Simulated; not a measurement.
# H2Br2, HSE06: a self-consistent calculation at fixed positions

Program: an electronic-structure code (development build), plane waves with its own PAW datasets. The cell matches entry 1538548 of the Crystallography Open Database, at 1.043 times its volume per atom.

## Input

Lengths are in Å, energies in eV and positions fractional. Keys for the starting density, mixing and convergence are left out.

```yaml
crystal:
  lattice:
    - [-2.758572, 0.0, 3.103393]
    - [0.0, -5.693611, 0.0]
    - [2.758572, 0.0, 3.103393]
  atoms:
    - { symbol: H, position: [0.925, 0.821, 0.075] }
    - { symbol: H, position: [0.075, 0.321, 0.925] }
    - { symbol: Br, position: [0.75, 0.0, 0.25] }
    - { symbol: Br, position: [0.25, 0.5, 0.75] }
kpoints:
  mp_grid: { grid: [3, 2, 3], shift: [0, 0, 0] }
magnetization:
  spin_polarized: false
scf:
  occupations: { method: fermi_dirac }
hamiltonian:
  pseudopotentials: { kind: paw }
  xc: hse06
basis:
  ecutwfc: 420
```

## Result

The hybrid ran on the mesh above. Its free energy and density were then corrected to a 5×3×5 mesh, by adding the change that a PBE run showed between the two meshes.

- Free energy: -5602.8541 eV per cell, -1400.7135 eV per atom (its zero depends on the PAW datasets)
- Valence electrons: 16
- k-points at the start of the run: 8
- Spin: not polarised

Electrons near each atom are the smooth valence density's integral over a sphere (radii in Å: H 0.66, Br 1.40). The spheres may overlap, only waves up to 11 Å⁻¹ are summed, and the values aren't ionic charges.

| Atom | Electrons |
|---|---|
| H 1 | 0.71 |
| H 2 | 0.71 |
| Br 3 | 6.24 |
| Br 4 | 6.24 |

Long-wave Fourier components of the smooth valence density, as its integral over the cell times exp(-iG·r), in electrons:

| h k l | d, Å | Re | Im |
|---|---|---|---|
| 0 0 1 | 4.124 | 1.28 | 0.00 |
| 1 0 0 | 4.124 | 1.28 | 0.00 |
| 0 1 1 | 3.340 | 0.55 | -7.06 |
| 0 1 -1 | 3.340 | -0.55 | 7.06 |
| 1 1 0 | 3.340 | -0.55 | 7.06 |
| 1 -1 0 | 3.340 | 0.55 | 7.06 |
| 1 0 1 | 3.103 | 6.98 | 0.00 |
| 0 2 0 | 2.847 | 4.60 | 0.96 |
| 1 0 -1 | 2.759 | -4.28 | 0.00 |
| 1 1 -1 | 2.482 | -0.52 | 0.43 |
| 1 -1 -1 | 2.482 | 0.52 | 0.43 |
| 0 2 1 | 2.343 | -0.47 | 0.48 |
| 0 2 -1 | 2.343 | -0.47 | 0.48 |
| 1 2 0 | 2.343 | -0.47 | 0.48 |

This state isn't known to be the ground state.
